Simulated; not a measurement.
# Pd4Pu4, PBE: a self-consistent calculation at fixed positions

Program: an electronic-structure code (development build), plane waves with its own PAW datasets. The cell matches entry 2106669 of the Crystallography Open Database, at 1.045 times its volume per atom.

## Input

Lengths are in Å, energies in eV and positions fractional. Keys for the starting density, mixing and convergence are left out.

```yaml
crystal:
  lattice:
    - [7.13899338, 0.0, 0.0]
    - [0.0, 4.61660317, 0.0]
    - [0.0, 0.0, 5.74589533]
  atoms:
    - { symbol: Pd, position: [0.0447, 0.25, 0.651] }
    - { symbol: Pd, position: [0.4553, 0.75, 0.151] }
    - { symbol: Pd, position: [0.5447, 0.25, 0.849] }
    - { symbol: Pd, position: [0.9553, 0.75, 0.349] }
    - { symbol: Pu, position: [0.1795, 0.25, 0.1413] }
    - { symbol: Pu, position: [0.3205, 0.75, 0.6413] }
    - { symbol: Pu, position: [0.6795, 0.25, 0.3587] }
    - { symbol: Pu, position: [0.8205, 0.75, 0.8587] }
kpoints:
  mp_grid: { grid: [3, 4, 3], shift: [0.5, 0.0, 0.0] }
magnetization:
  spin_polarized: true
scf:
  occupations: { method: gaussian, width: 0.0597 }
hamiltonian:
  pseudopotentials: { kind: paw }
  xc: pbe
basis:
  ecutwfc: 420
```

## Result

- Free energy: -88182.0890 eV per cell, -11022.7611 eV per atom (its zero depends on the PAW datasets)
- Energy extrapolated to zero smearing: -88182.0604 eV per cell
- Valence electrons: 136
- k-points at the start of the run: 12
- Spin: collinear
- Total spin moment of the cell: about 22.5 μB

Electrons near each atom are the smooth valence density's integral over a sphere (radii in Å: Pd 1.40, Pu 1.40). The spheres may overlap, only waves up to 11 Å⁻¹ are summed, and the values aren't ionic charges. The spin moments are the program's own, from other spheres that don't overlap.

| Atom | Electrons | Spin moment, μB |
|---|---|---|
| Pd 1 | 17.34 | -0.04 |
| Pd 2 | 17.34 | -0.04 |
| Pd 3 | 17.34 | -0.04 |
| Pd 4 | 17.34 | -0.04 |
| Pu 5 | 13.27 | 5.03 |
| Pu 6 | 13.27 | 5.03 |
| Pu 7 | 13.27 | 5.03 |
| Pu 8 | 13.27 | 5.03 |

Long-wave Fourier components of the smooth valence density, as the integral over the cell of the density times exp(-iG·r), in electrons:

| h k l | d, Å | Re | Im |
|---|---|---|---|
| 1 0 1 | 4.476 | -21.0 | 0.00 |
| 1 0 -1 | 4.476 | -21.0 | 0.00 |
| 0 1 1 | 3.599 | 14.6 | 0.00 |
| 0 1 -1 | 3.599 | -14.6 | 0.00 |
| 2 0 0 | 3.570 | 21.5 | 0.00 |
| 1 1 1 | 3.214 | -10.6 | 0.00 |
| 1 1 -1 | 3.214 | -10.6 | 0.00 |
| 1 -1 1 | 3.214 | 10.6 | 0.00 |
| 1 -1 -1 | 3.214 | 10.6 | 0.00 |
| 2 0 1 | 3.032 | 2.17 | 0.00 |
| 2 0 -1 | 3.032 | -2.17 | 0.00 |
| 0 0 2 | 2.873 | -20.3 | 0.00 |
| 2 1 0 | 2.824 | -45.0 | 0.00 |
| 2 -1 0 | 2.824 | 45.0 | 0.00 |

This state isn't known to be the ground state. An open f shell has many self-consistent states, and a run often ends in a higher one.
